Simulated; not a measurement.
# ZnC2H2, PBEsol with spin-orbit coupling: a self-consistent calculation at fixed positions

Program: an electronic-structure code (development build), plane waves with its own PAW datasets. The cell is a known structure type with other elements put in, then strained and with its atoms displaced. It was generated, and needn't be a real material.

## Input

Lengths are in Å, energies in eV and positions fractional. Keys for the starting density, mixing and convergence are left out.

```yaml
crystal:
  lattice:
    - [1.550202, 2.626122, 0.003157]
    - [-3.046136, -0.031337, -0.02933]
    - [0.044418, -0.020123, 4.528764]
  atoms:
    - { symbol: Zn, position: [0.014836, 0.009136, 0.997912] }
    - { symbol: C, position: [0.679935, 0.340239, 0.222115] }
    - { symbol: C, position: [0.326776, 0.65842, 0.783723] }
    - { symbol: H, position: [0.654317, 0.331747, 0.402304] }
    - { symbol: H, position: [0.338619, 0.670603, 0.584257] }
kpoints:
  mp_grid: { grid: [7, 7, 4], shift: [0.5, 0.0, 0.0] }
magnetization:
  noncollinear: true
  spin_orbit: true
scf:
  occupations: { method: fermi_dirac }
hamiltonian:
  pseudopotentials: { kind: paw_fr }
  xc: pbesol
basis:
  ecutwfc: 420
```

## Result

- Free energy: -3795.8135 eV per cell, -759.1627 eV per atom (its zero depends on the PAW datasets)
- Energy extrapolated to zero smearing: -3795.7916 eV per cell
- Valence electrons: 22
- k-points at the start of the run: 99
- Spin: spinor wavefunctions, with every site's spin moment under 0.01 μB

Electrons near each atom are the smooth valence density's integral over a sphere (radii in Å: Zn 1.40, C 1.06, H 0.66). The spheres may overlap, only waves up to 11 Å⁻¹ are summed, and the values aren't ionic charges.

| Atom | Electrons |
|---|---|
| Zn 1 | 12.54 |
| C 2 | 4.10 |
| C 3 | 4.03 |
| H 4 | 1.30 |
| H 5 | 1.14 |

Long-wave Fourier components of the smooth valence density, as its integral over the cell times exp(-iG·r), in electrons:

| h k l | d, Å | Re | Im |
|---|---|---|---|
| 0 0 1 | 4.528 | 9.91 | 0.04 |
| 1 -1 0 | 2.655 | 5.14 | -0.26 |
| 1 0 0 | 2.610 | 5.25 | -0.67 |
| 0 1 0 | 2.607 | 4.96 | -0.47 |
| 1 -1 1 | 2.303 | 3.84 | -0.01 |
| 0 1 -1 | 2.280 | 10.2 | -0.49 |
| 1 -1 -1 | 2.278 | 10.3 | -0.37 |
| 1 0 -1 | 2.270 | 3.83 | -0.76 |
| 0 0 2 | 2.264 | 4.54 | 0.33 |
| 1 0 1 | 2.252 | 10.3 | -0.59 |
| 0 1 1 | 2.239 | 3.89 | -0.25 |
| 1 -1 2 | 1.733 | 6.31 | -0.01 |
| 0 1 -2 | 1.728 | 5.89 | -0.32 |
| 1 0 -2 | 1.718 | 6.05 | -0.67 |

This state isn't known to be the ground state.
